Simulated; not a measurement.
# InIF, a composed functional: a self-consistent calculation at fixed positions

Program: an electronic-structure code (development build), plane waves with its own PAW datasets. The system is an isolated atom, molecule or cluster in a periodic box.

## Input

Lengths are in Å, energies in eV and positions fractional. Keys for the starting density, mixing and convergence are left out.

```yaml
crystal:
  lattice:
    - [16.926894, 0.0, 0.0]
    - [0.0, 16.926894, 0.0]
    - [0.0, 0.0, 16.926894]
  atoms:
    - { symbol: In, position: [0.5, 0.5, 0.5] }
    - { symbol: I, position: [0.5, 0.5, 0.669067864] }
    - { symbol: F, position: [0.5, 0.5, 0.381271306] }
kpoints:
  mp_grid: { grid: [1, 1, 1], shift: [0.0, 0.0, 0.0] }
magnetization:
  spin_polarized: true
scf:
  occupations: { method: fermi_dirac, width: 0.0671 }
hamiltonian:
  pseudopotentials: { kind: paw }
  xc: { exchange: { rpw86: 0.37, b88: 0.63 }, correlation: pbe }
basis:
  ecutwfc: 420
```

## Result

- Free energy: -13985.3833 eV per cell, -4661.7944 eV per atom (its zero depends on the PAW datasets)
- Energy extrapolated to zero smearing: -13985.3778 eV per cell
- Valence electrons: 37
- k-points at the start of the run: 1
- Spin: collinear
- Total spin moment of the cell: about 1.0 μB

Electrons near each atom are the smooth valence density's integral over a sphere (radii in Å: In 1.40, I 1.40, F 0.96). The spheres may overlap, only waves up to 11 Å⁻¹ are summed, and the values aren't ionic charges. The spin moments are the program's own, from other spheres that don't overlap.

| Atom | Electrons | Spin moment, μB |
|---|---|---|
| In 1 | 11.36 | 0.07 |
| I 2 | 15.01 | 0.28 |
| F 3 | 6.63 | 0.14 |

Long-wave Fourier components of the smooth valence density, as its integral over the cell times exp(-iG·r), in electrons:

| h k l | d, Å | Re | Im |
|---|---|---|---|
| 0 0 1 | 16.927 | -25.8 | 9.80 |
| 0 1 0 | 16.927 | -36.3 | 0.00 |
| 1 0 0 | 16.927 | -36.3 | 0.00 |
| 0 1 1 | 11.969 | 25.3 | -9.55 |
| 0 1 -1 | 11.969 | 25.3 | 9.55 |
| 1 0 1 | 11.969 | 25.3 | -9.55 |
| 1 0 -1 | 11.969 | 25.3 | 9.55 |
| 1 1 0 | 11.969 | 35.7 | 0.00 |
| 1 -1 0 | 11.969 | 35.7 | 0.00 |
| 1 1 1 | 9.773 | -24.9 | 9.30 |
| 1 1 -1 | 9.773 | -24.9 | -9.30 |
| 1 -1 1 | 9.773 | -24.9 | 9.30 |
| 1 -1 -1 | 9.773 | -24.9 | -9.30 |
| 0 0 2 | 8.463 | 3.66 | -6.60 |

This state isn't known to be the ground state.
